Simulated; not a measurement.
# MoRu, a composed functional: a self-consistent calculation at fixed positions

Program: an electronic-structure code (development build), plane waves with its own PAW datasets. The cell is a known structure type with other elements put in, at an estimated volume. It was generated, and needn't be a real material.

## Input

Lengths are in Å, energies in eV and positions fractional. Keys for the starting density, mixing and convergence are left out.

```yaml
crystal:
  lattice:
    - [3.015224, 0.0, 0.0]
    - [0.0, 3.015224, 0.0]
    - [0.0, 0.0, 3.201627]
  atoms:
    - { symbol: Mo, position: [0.5, 0.5, 0.5] }
    - { symbol: Ru, position: [0.0, 0.0, 0.0] }
kpoints:
  mp_grid: { grid: [6, 6, 6], shift: [0.5, 0.5, 0.0] }
magnetization:
  spin_polarized: false
scf:
  occupations: { method: fermi_dirac }
  lower_state_search: "off"
hamiltonian:
  pseudopotentials: { kind: paw }
  xc: { exchange: r2scan, correlation: pbe }
basis:
  ecutwfc: 500
```

## Result

- Free energy: -10856.4357 eV per cell, -5428.2179 eV per atom (its zero depends on the PAW datasets)
- Energy extrapolated to zero smearing: -10856.3828 eV per cell
- Valence electrons: 30
- k-points at the start of the run: 24
- Spin: not polarised

Electrons near each atom are the smooth valence density's integral over a sphere (radii in Å: Mo 1.40, Ru 1.40). The spheres may overlap, only waves up to 11 Å⁻¹ are summed, and the values aren't ionic charges.

| Atom | Electrons |
|---|---|
| Mo 1 | 12.84 |
| Ru 2 | 15.45 |

Long-wave Fourier components of the smooth valence density, as its integral over the cell times exp(-iG·r), in electrons:

| h k l | d, Å | Re | Im |
|---|---|---|---|
| 0 0 1 | 3.202 | 2.00 | 0.00 |
| 0 1 0 | 3.015 | 1.98 | 0.00 |
| 1 0 0 | 3.015 | 1.98 | 0.00 |
| 0 1 1 | 2.195 | 11.7 | 0.00 |
| 0 1 -1 | 2.195 | 11.7 | 0.00 |
| 1 0 1 | 2.195 | 11.7 | 0.00 |
| 1 0 -1 | 2.195 | 11.7 | 0.00 |
| 1 1 0 | 2.132 | 11.2 | 0.00 |
| 1 -1 0 | 2.132 | 11.2 | 0.00 |
| 1 1 1 | 1.775 | 1.19 | 0.00 |
| 1 1 -1 | 1.775 | 1.19 | 0.00 |
| 1 -1 1 | 1.775 | 1.19 | 0.00 |
| 1 -1 -1 | 1.775 | 1.19 | 0.00 |
| 0 0 2 | 1.601 | 6.24 | 0.00 |

This state isn't known to be the ground state.
